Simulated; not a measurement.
# Pd2GeMn, revPBE with spin-orbit coupling: a self-consistent calculation at fixed positions

Program: an electronic-structure code (development build), plane waves with its own PAW datasets. The cell is a known structure type with other elements put in, at an estimated volume. It was generated, and needn't be a real material.

## Input

Lengths are in Å, energies in eV and positions fractional. Keys for the starting density, mixing and convergence are left out.

```yaml
crystal:
  lattice:
    - [0.0, 3.07987, 3.07987]
    - [3.07987, 0.0, 3.07987]
    - [3.07987, 3.07987, 0.0]
  atoms:
    - { symbol: Pd, position: [0.5, 0.5, 0.5] }
    - { symbol: Ge, position: [0.75, 0.75, 0.75] }
    - { symbol: Mn, position: [0.25, 0.25, 0.25] }
    - { symbol: Pd, position: [0.0, 0.0, 0.0] }
kpoints:
  mp_grid: { grid: [5, 5, 5], shift: [0.0, 0.0, 0.0] }
magnetization:
  noncollinear: true
  spin_orbit: true
scf:
  occupations: { method: cold, width: 0.0135 }
hamiltonian:
  pseudopotentials: { kind: paw_fr }
  xc: revpbe
basis:
  ecutwfc: 420
```

## Result

- Free energy: -22161.6157 eV per cell, -5540.4039 eV per atom (its zero depends on the PAW datasets)
- Energy extrapolated to zero smearing: -22161.6156 eV per cell
- Valence electrons: 65
- k-points at the start of the run: 10
- Spin: spinor wavefunctions, with every site's spin moment under 0.01 μB

Electrons near each atom are the smooth valence density's integral over a sphere (radii in Å: Pd 1.40, Ge 1.40, Mn 1.40). The spheres may overlap, only waves up to 11 Å⁻¹ are summed, and the values aren't ionic charges.

| Atom | Electrons |
|---|---|
| Pd 1 | 17.36 |
| Ge 2 | 13.09 |
| Mn 3 | 14.47 |
| Pd 4 | 17.36 |

Long-wave Fourier components of the smooth valence density, as the integral over the cell of the density times exp(-iG·r), in electrons:

| h k l | d, Å | Re | Im |
|---|---|---|---|
| 0 0 1 | 3.556 | 0.00 | -0.90 |
| 0 1 0 | 3.556 | 0.00 | -0.90 |
| 1 0 0 | 3.556 | 0.00 | -0.90 |
| 1 1 1 | 3.556 | 0.00 | 0.90 |
| 0 1 1 | 3.080 | 3.46 | 0.00 |
| 1 0 1 | 3.080 | 3.46 | 0.00 |
| 1 1 0 | 3.080 | 3.46 | 0.00 |
| 0 1 -1 | 2.178 | 32.5 | 0.00 |
| 1 0 -1 | 2.178 | 32.5 | 0.00 |
| 1 1 2 | 2.178 | 32.5 | 0.00 |
| 1 2 1 | 2.178 | 32.5 | 0.00 |
| 1 -1 0 | 2.178 | 32.5 | 0.00 |
| 2 1 1 | 2.178 | 32.5 | 0.00 |
| 0 1 2 | 1.857 | 0.00 | 0.09 |

A later search on this cell and these settings reached a state 479 meV per atom lower, so the state above isn't the ground state.
